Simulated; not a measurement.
# Cs2H5B6, a composed functional: a self-consistent calculation at fixed positions

Program: an electronic-structure code (development build), plane waves with its own PAW datasets. The cell is a crystal's, with a point defect. It was generated, and needn't be a real material.

## Input

Lengths are in Å, energies in eV and positions fractional. Keys for the starting density, mixing and convergence are left out.

```yaml
crystal:
  lattice:
    - [-0.126434, 4.760494, 4.664104]
    - [4.713814, -0.103724, 4.641395]
    - [4.735809, 4.759779, -0.125719]
  atoms:
    - { symbol: Cs, position: [0.250504, 0.25073, 0.247869] }
    - { symbol: Cs, position: [0.75255, 0.758191, 0.747014] }
    - { symbol: H, position: [0.751847, 0.243776, 0.247985] }
    - { symbol: H, position: [0.24525, 0.757386, 0.242913] }
    - { symbol: H, position: [0.240639, 0.753302, 0.765007] }
    - { symbol: H, position: [0.244014, 0.247256, 0.75395] }
    - { symbol: H, position: [0.755642, 0.753894, 0.245488] }
    - { symbol: B, position: [0.871555, 0.131279, 0.126731] }
    - { symbol: B, position: [0.129213, 0.877018, 0.123864] }
    - { symbol: B, position: [0.125865, 0.871001, 0.871716] }
    - { symbol: B, position: [0.867679, 0.130082, 0.873289] }
    - { symbol: B, position: [0.131819, 0.123687, 0.8709] }
    - { symbol: B, position: [0.871165, 0.870887, 0.130859] }
kpoints:
  mp_grid: { grid: [3, 3, 3], shift: [0.0, 0.0, 0.0] }
magnetization:
  spin_polarized: false
scf:
  occupations: { method: fermi_dirac }
  lower_state_search: "off"
hamiltonian:
  pseudopotentials: { kind: paw }
  xc: { exchange: { b88: 0.44, pbe: 0.56 }, correlation: pbe }
basis:
  ecutwfc: 420
```

## Result

- Free energy: -12379.4576 eV per cell, -952.2660 eV per atom (its zero depends on the PAW datasets)
- Energy extrapolated to zero smearing: -12379.3990 eV per cell
- Valence electrons: 41
- k-points at the start of the run: 14
- Spin: not polarised

Electrons near each atom are the smooth valence density's integral over a sphere (radii in Å: Cs 1.40, H 0.66, B 1.15). The spheres may overlap, only waves up to 11 Å⁻¹ are summed, and the values aren't ionic charges.

| Atom | Electrons |
|---|---|
| Cs 1 | 6.69 |
| Cs 2 | 6.69 |
| H 3 | 0.85 |
| H 4 | 0.83 |
| H 5 | 0.89 |
| H 6 | 0.85 |
| H 7 | 0.87 |
| B 8 | 3.67 |
| B 9 | 3.70 |
| B 10 | 3.74 |
| B 11 | 3.14 |
| B 12 | 3.74 |
| B 13 | 3.71 |

Long-wave Fourier components of the smooth valence density, as its integral over the cell times exp(-iG·r), in electrons:

| h k l | d, Å | Re | Im |
|---|---|---|---|
| 0 0 1 | 5.567 | 10.4 | -0.85 |
| 1 0 0 | 5.566 | 10.4 | -0.85 |
| 0 1 0 | 5.530 | 10.6 | 0.83 |
| 1 1 1 | 5.372 | 9.82 | -0.85 |
| 1 0 1 | 4.810 | 0.33 | -0.23 |
| 0 1 1 | 4.785 | -1.43 | 0.18 |
| 1 1 0 | 4.713 | -1.38 | 0.41 |
| 1 -1 0 | 3.431 | 9.94 | -0.12 |
| 1 0 -1 | 3.412 | 8.22 | -0.30 |
| 0 1 -1 | 3.404 | 9.93 | -0.15 |
| 1 1 2 | 3.355 | 9.65 | -0.10 |
| 2 1 1 | 3.330 | 9.41 | -0.27 |
| 1 2 1 | 3.306 | 7.74 | -0.45 |
| 1 -1 1 | 2.921 | 1.62 | 0.56 |

This state isn't known to be the ground state.
